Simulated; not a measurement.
# Si2Gd2S4, PBE: a self-consistent calculation at fixed positions

Program: an electronic-structure code (development build), plane waves with its own PAW datasets. The cell is a known structure type with other elements put in, then strained and with its atoms displaced. It was generated, and needn't be a real material.

## Input

Lengths are in Å, energies in eV and positions fractional. Keys for the starting density, mixing and convergence are left out.

```yaml
crystal:
  lattice:
    - [1.818504, 3.150373, 0.003439]
    - [-1.793741, 3.136076, 0.006527]
    - [-0.012019, 0.022391, 14.07711]
  atoms:
    - { symbol: Si, position: [0.289182, 0.389751, 0.253744] }
    - { symbol: Si, position: [0.702297, 0.636999, 0.749037] }
    - { symbol: Gd, position: [0.950049, 0.064502, 0.013657] }
    - { symbol: Gd, position: [0.064957, 0.054311, 0.506911] }
    - { symbol: S, position: [0.376309, 0.30167, 0.611171] }
    - { symbol: S, position: [0.637852, 0.707755, 0.104035] }
    - { symbol: S, position: [0.336478, 0.366532, 0.890508] }
    - { symbol: S, position: [0.645946, 0.655938, 0.408953] }
kpoints:
  mp_grid: { grid: [6, 6, 2], shift: [0.0, 0.5, 0.0] }
magnetization:
  spin_polarized: false
scf:
  occupations: { method: fermi_dirac }
  lower_state_search: "off"
hamiltonian:
  pseudopotentials: { kind: paw }
  xc: pbe
basis:
  ecutwfc: 420
```

## Result

- Free energy: -23533.9090 eV per cell, -2941.7386 eV per atom (its zero depends on the PAW datasets)
- Energy extrapolated to zero smearing: -23533.2033 eV per cell
- Valence electrons: 68
- k-points at the start of the run: 36
- Spin: not polarised

Electrons near each atom are the smooth valence density's integral over a sphere (radii in Å: Si 1.40, Gd 1.40, S 1.32). The spheres may overlap, only waves up to 11 Å⁻¹ are summed, and the values aren't ionic charges.

| Atom | Electrons |
|---|---|
| Si 1 | 2.56 |
| Si 2 | 2.62 |
| Gd 3 | 16.29 |
| Gd 4 | 16.50 |
| S 5 | 5.55 |
| S 6 | 5.63 |
| S 7 | 5.35 |
| S 8 | 5.60 |

Long-wave Fourier components of the smooth valence density, as its integral over the cell times exp(-iG·r), in electrons:

| h k l | d, Å | Re | Im |
|---|---|---|---|
| 0 0 1 | 14.077 | -0.39 | 0.00 |
| 0 0 2 | 7.038 | 31.0 | -4.28 |
| 0 0 3 | 4.692 | -1.08 | -2.46 |
| 0 0 4 | 3.519 | 14.6 | -5.26 |
| 1 1 0 | 3.143 | 13.3 | -8.29 |
| 1 0 0 | 3.143 | 12.8 | -0.95 |
| 0 1 0 | 3.121 | 13.8 | -7.54 |
| 1 1 1 | 3.070 | -1.45 | 6.35 |
| 1 0 1 | 3.067 | 4.48 | 6.43 |
| 1 0 -1 | 3.067 | -3.02 | 7.82 |
| 1 1 -1 | 3.066 | 6.71 | 7.49 |
| 0 1 1 | 3.049 | 3.88 | -0.75 |
| 0 1 -1 | 3.045 | -4.47 | 0.80 |
| 1 1 2 | 2.873 | 16.3 | -9.93 |

This state isn't known to be the ground state.
